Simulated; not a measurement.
# W2Al2B2, PBE: a self-consistent calculation at fixed positions

Program: an electronic-structure code (development build), plane waves with its own PAW datasets. The cell matches entry 4343329 of the Crystallography Open Database, at 0.981 times its volume per atom.

## Input

Lengths are in Å, energies in eV and positions fractional. Keys for the starting density, mixing and convergence are left out.

```yaml
crystal:
  lattice:
    - [3.181, 0.0, 0.0]
    - [1.5905, -6.908213, 0.0]
    - [0.0, 0.0, -3.082041]
  atoms:
    - { symbol: W, position: [0.91002, 0.17996, 0.75] }
    - { symbol: W, position: [0.08998, 0.82004, 0.25] }
    - { symbol: Al, position: [0.30058, 0.39884, 0.25] }
    - { symbol: Al, position: [0.69942, 0.60116, 0.75] }
    - { symbol: B, position: [0.4645, 0.071, 0.25] }
    - { symbol: B, position: [0.5355, 0.929, 0.75] }
kpoints:
  mp_grid: { grid: [6, 3, 6], shift: [0.0, 0.5, 0.5] }
magnetization:
  spin_polarized: false
scf:
  occupations: { method: fermi_dirac }
  lower_state_search: "off"
hamiltonian:
  pseudopotentials: { kind: paw }
  xc: pbe
basis:
  ecutwfc: 420
```

## Result

- Free energy: -22158.2160 eV per cell, -3693.0360 eV per atom (its zero depends on the PAW datasets)
- Energy extrapolated to zero smearing: -22158.1952 eV per cell
- Valence electrons: 40
- k-points at the start of the run: 30
- Spin: not polarised

Electrons near each atom are the smooth valence density's integral over a sphere (radii in Å: W 1.40, Al 1.40, B 1.15). The spheres may overlap, only waves up to 11 Å⁻¹ are summed, and the values aren't ionic charges.

| Atom | Electrons |
|---|---|
| W 1 | 12.85 |
| W 2 | 12.85 |
| Al 3 | 2.70 |
| Al 4 | 2.70 |
| B 5 | 3.41 |
| B 6 | 3.41 |

Long-wave Fourier components of the smooth valence density, as its integral over the cell times exp(-iG·r), in electrons:

| h k l | d, Å | Re | Im |
|---|---|---|---|
| 0 1 0 | 6.908 | 11.5 | 0.00 |
| 0 2 0 | 3.454 | -8.28 | 0.00 |
| 1 0 0 | 3.100 | 9.69 | 0.00 |
| 1 1 0 | 3.100 | 9.69 | 0.00 |
| 0 1 1 | 2.815 | 10.8 | 0.00 |
| 0 1 -1 | 2.815 | -10.8 | 0.00 |
| 1 2 0 | 2.617 | -2.90 | 0.00 |
| 1 -1 0 | 2.617 | -2.90 | 0.00 |
| 0 3 0 | 2.303 | -9.26 | 0.00 |
| 0 2 1 | 2.300 | 6.48 | 0.00 |
| 0 2 -1 | 2.300 | -6.48 | 0.00 |
| 1 0 1 | 2.186 | -5.20 | 0.00 |
| 1 0 -1 | 2.186 | 5.20 | 0.00 |
| 1 1 1 | 2.186 | 5.20 | 0.00 |

This state isn't known to be the ground state.
